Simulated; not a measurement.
# Co4Tb2Si4, r2SCAN: a self-consistent calculation at fixed positions

Program: an electronic-structure code (development build), plane waves with its own PAW datasets. The cell is a known structure type with other elements put in, at an estimated volume. It was generated, and needn't be a real material.

## Input

Lengths are in Å, energies in eV and positions fractional. Keys for the starting density, mixing and convergence are left out.

```yaml
crystal:
  lattice:
    - [3.82559409, 3.82559409, 0.0]
    - [-3.82559409, 3.82559409, 0.0]
    - [1.91279705, 1.91279705, -5.06512105]
  atoms:
    - { symbol: Co, position: [0.0, 0.75, 0.5] }
    - { symbol: Co, position: [0.5, 0.25, 0.5] }
    - { symbol: Co, position: [0.0, 0.25, 0.5] }
    - { symbol: Co, position: [0.5, 0.75, 0.5] }
    - { symbol: Tb, position: [0.0, 0.0, 0.0] }
    - { symbol: Tb, position: [0.5, 0.5, 0.0] }
    - { symbol: Si, position: [0.375, 0.0, 0.25] }
    - { symbol: Si, position: [0.875, 0.5, 0.25] }
    - { symbol: Si, position: [0.125, 0.5, 0.75] }
    - { symbol: Si, position: [0.625, 0.0, 0.75] }
kpoints:
  mp_grid: { grid: [4, 4, 4], shift: [0.0, 0.5, 0.5] }
magnetization:
  spin_polarized: true
scf:
  occupations: { method: fermi_dirac, width: 0.0979 }
hamiltonian:
  pseudopotentials: { kind: paw }
  xc: r2scan
basis:
  ecutwfc: 500
```

## Result

- Free energy: -43003.6476 eV per cell, -4300.3648 eV per atom (its zero depends on the PAW datasets)
- Energy extrapolated to zero smearing: -43003.5741 eV per cell
- Valence electrons: 122
- k-points at the start of the run: 32 (the crystal's symmetry wasn't imposed)
- Spin: collinear
- Total spin moment of the cell: about 0.0 μB

Electrons near each atom are the smooth valence density's integral over a sphere (radii in Å: Co 1.39, Tb 1.40, Si 1.40). The spheres may overlap, only waves up to 11 Å⁻¹ are summed, and the values aren't ionic charges. The spin moments are the program's own, from other spheres that don't overlap.

| Atom | Electrons | Spin moment, μB |
|---|---|---|
| Co 1 | 17.12 | 0.00 |
| Co 2 | 17.12 | 0.00 |
| Co 3 | 17.12 | 0.00 |
| Co 4 | 17.12 | 0.00 |
| Tb 5 | 16.82 | -6.08 |
| Tb 6 | 16.82 | 6.08 |
| Si 7 | 3.84 | 0.00 |
| Si 8 | 3.84 | 0.00 |
| Si 9 | 3.84 | 0.00 |
| Si 10 | 3.84 | 0.00 |

Long-wave Fourier components of the smooth valence density, as its integral over the cell times exp(-iG·r), in electrons:

| h k l | d, Å | Re | Im |
|---|---|---|---|
| 0 0 1 | 5.065 | -30.0 | 0.00 |
| 1 1 1 | 3.579 | 21.4 | 0.00 |
| 1 -1 1 | 3.579 | 21.4 | 0.00 |
| 1 1 0 | 3.579 | 21.4 | 0.00 |
| 1 -1 0 | 3.579 | 21.4 | 0.00 |
| 0 2 0 | 2.705 | -23.7 | 0.00 |
| 2 0 1 | 2.705 | -23.7 | 0.00 |
| 0 0 2 | 2.533 | 63.0 | 0.00 |
| 1 1 2 | 2.532 | 21.5 | 0.00 |
| 1 -1 2 | 2.532 | 21.5 | 0.00 |
| 1 1 -1 | 2.532 | 21.5 | 0.00 |
| 1 -1 -1 | 2.532 | 21.5 | 0.00 |
| 2 0 2 | 2.386 | 62.5 | 0.00 |
| 0 2 1 | 2.386 | 62.5 | 0.00 |

This state isn't known to be the ground state. An open f shell has many self-consistent states, and a run often ends in a higher one.
